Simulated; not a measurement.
# BF2O2H2, a composed functional: a self-consistent calculation at fixed positions

Program: an electronic-structure code (development build), plane waves with its own PAW datasets. The system is an isolated atom, molecule or cluster in a periodic box.

## Input

Lengths are in Å, energies in eV and positions fractional. Keys for the starting density, mixing and convergence are left out.

```yaml
crystal:
  lattice:
    - [13.082792, 0.0, 0.0]
    - [0.0, 12.448684, 0.0]
    - [0.0, 0.0, 12.257537]
  atoms:
    - { symbol: B, position: [0.457700121, 0.456065691, 0.488884906] }
    - { symbol: F, position: [0.442898972, 0.407497864, 0.586147487] }
    - { symbol: F, position: [0.387746933, 0.416574852, 0.413852513] }
    - { symbol: O, position: [0.556953081, 0.434356891, 0.450177362] }
    - { symbol: H, position: [0.612253067, 0.462093231, 0.499683545] }
    - { symbol: O, position: [0.439523365, 0.569280608, 0.502872204] }
    - { symbol: H, position: [0.42301586, 0.592502136, 0.576157673] }
kpoints:
  mp_grid: { grid: [1, 1, 1], shift: [0.0, 0.0, 0.0] }
magnetization:
  spin_polarized: false
scf:
  occupations: { method: gaussian, width: 0.0124 }
  lower_state_search: "off"
hamiltonian:
  pseudopotentials: { kind: paw }
  xc: { exchange: r2scan, correlation: pbesol }
total_charge: 1
basis:
  ecutwfc: 500
```

## Result

- Free energy: -2940.1323 eV per cell, -420.0189 eV per atom (its zero depends on the PAW datasets)
- Energy extrapolated to zero smearing: -2940.1323 eV per cell
- Valence electrons: 30
- k-points at the start of the run: 1
- Spin: not polarised

Electrons near each atom are the smooth valence density's integral over a sphere (radii in Å: B 1.15, F 0.96, O 0.95, H 0.66). The spheres may overlap, only waves up to 11 Å⁻¹ are summed, and the values aren't ionic charges.

| Atom | Electrons |
|---|---|
| B 1 | 6.21 |
| F 2 | 6.78 |
| F 3 | 6.71 |
| O 4 | 5.76 |
| H 5 | 0.92 |
| O 6 | 5.77 |
| H 7 | 1.01 |

Long-wave Fourier components of the smooth valence density, as its integral over the cell times exp(-iG·r), in electrons:

| h k l | d, Å | Re | Im |
|---|---|---|---|
| 1 0 0 | 13.083 | -26.3 | -7.59 |
| 0 1 0 | 12.449 | -26.1 | -7.62 |
| 0 0 1 | 12.258 | -27.0 | -1.62 |
| 1 1 0 | 9.018 | 21.1 | 12.8 |
| 1 -1 0 | 9.018 | 24.6 | -0.07 |
| 1 0 1 | 8.945 | 23.4 | 7.42 |
| 1 0 -1 | 8.945 | 24.0 | 5.66 |
| 0 1 1 | 8.734 | 22.8 | 7.93 |
| 0 1 -1 | 8.734 | 24.3 | 4.78 |
| 1 1 1 | 7.264 | -18.8 | -11.5 |
| 1 1 -1 | 7.264 | -20.0 | -10.2 |
| 1 -1 1 | 7.264 | -22.0 | -1.34 |
| 1 -1 -1 | 7.264 | -21.8 | 1.08 |
| 2 0 0 | 6.541 | 16.8 | 12.1 |

This state isn't known to be the ground state.
